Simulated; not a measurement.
# TaZn3, PBE: a self-consistent calculation at fixed positions

Program: an electronic-structure code (development build), plane waves with its own PAW datasets. The cell is a known structure type with other elements put in, then strained and with its atoms displaced. It was generated, and needn't be a real material.

## Input

Lengths are in Å, energies in eV and positions fractional. Keys for the starting density, mixing and convergence are left out.

```yaml
crystal:
  lattice:
    - [3.962981, -0.060695, -0.046552]
    - [-0.060695, 4.054405, 0.013704]
    - [-0.046552, 0.013704, 4.00004]
  atoms:
    - { symbol: Ta, position: [0.009524, 0.99625, 0.999088] }
    - { symbol: Zn, position: [0.029638, 0.501028, 0.500009] }
    - { symbol: Zn, position: [0.5226, 0.984518, 0.51021] }
    - { symbol: Zn, position: [0.503847, 0.487288, 0.008803] }
kpoints:
  mp_grid: { grid: [5, 5, 5], shift: [0.0, 0.5, 0.0] }
magnetization:
  spin_polarized: false
scf:
  occupations: { method: fermi_dirac }
  lower_state_search: "off"
hamiltonian:
  pseudopotentials: { kind: paw }
  xc: pbe
basis:
  ecutwfc: 420
```

## Result

- Free energy: -19889.4822 eV per cell, -4972.3706 eV per atom (its zero depends on the PAW datasets)
- Energy extrapolated to zero smearing: -19889.4613 eV per cell
- Valence electrons: 49
- k-points at the start of the run: 63
- Spin: not polarised

Electrons near each atom are the smooth valence density's integral over a sphere (radii in Å: Ta 1.40, Zn 1.40). The spheres may overlap, only waves up to 11 Å⁻¹ are summed, and the values aren't ionic charges.

| Atom | Electrons |
|---|---|
| Ta 1 | 10.95 |
| Zn 2 | 11.33 |
| Zn 3 | 11.36 |
| Zn 4 | 11.33 |

Long-wave Fourier components of the smooth valence density, as its integral over the cell times exp(-iG·r), in electrons:

| h k l | d, Å | Re | Im |
|---|---|---|---|
| 0 1 0 | 4.053 | -0.98 | 0.43 |
| 0 0 1 | 3.999 | -1.01 | 0.14 |
| 1 0 0 | 3.961 | -1.13 | -0.70 |
| 1 -1 0 | 2.876 | -1.81 | 2.06 |
| 0 1 1 | 2.856 | -2.14 | -0.35 |
| 1 0 -1 | 2.847 | -2.04 | 0.22 |
| 0 1 -1 | 2.838 | -1.99 | -2.37 |
| 1 1 0 | 2.791 | -2.09 | 2.16 |
| 1 0 1 | 2.782 | -2.26 | 0.17 |
| 1 -1 -1 | 2.359 | 26.0 | -3.31 |
| 1 -1 1 | 2.312 | 25.2 | -4.87 |
| 1 1 -1 | 2.302 | 25.5 | -0.62 |
| 1 1 1 | 2.276 | 25.2 | -2.24 |
| 0 2 0 | 2.026 | 22.6 | 2.35 |

This state isn't known to be the ground state.
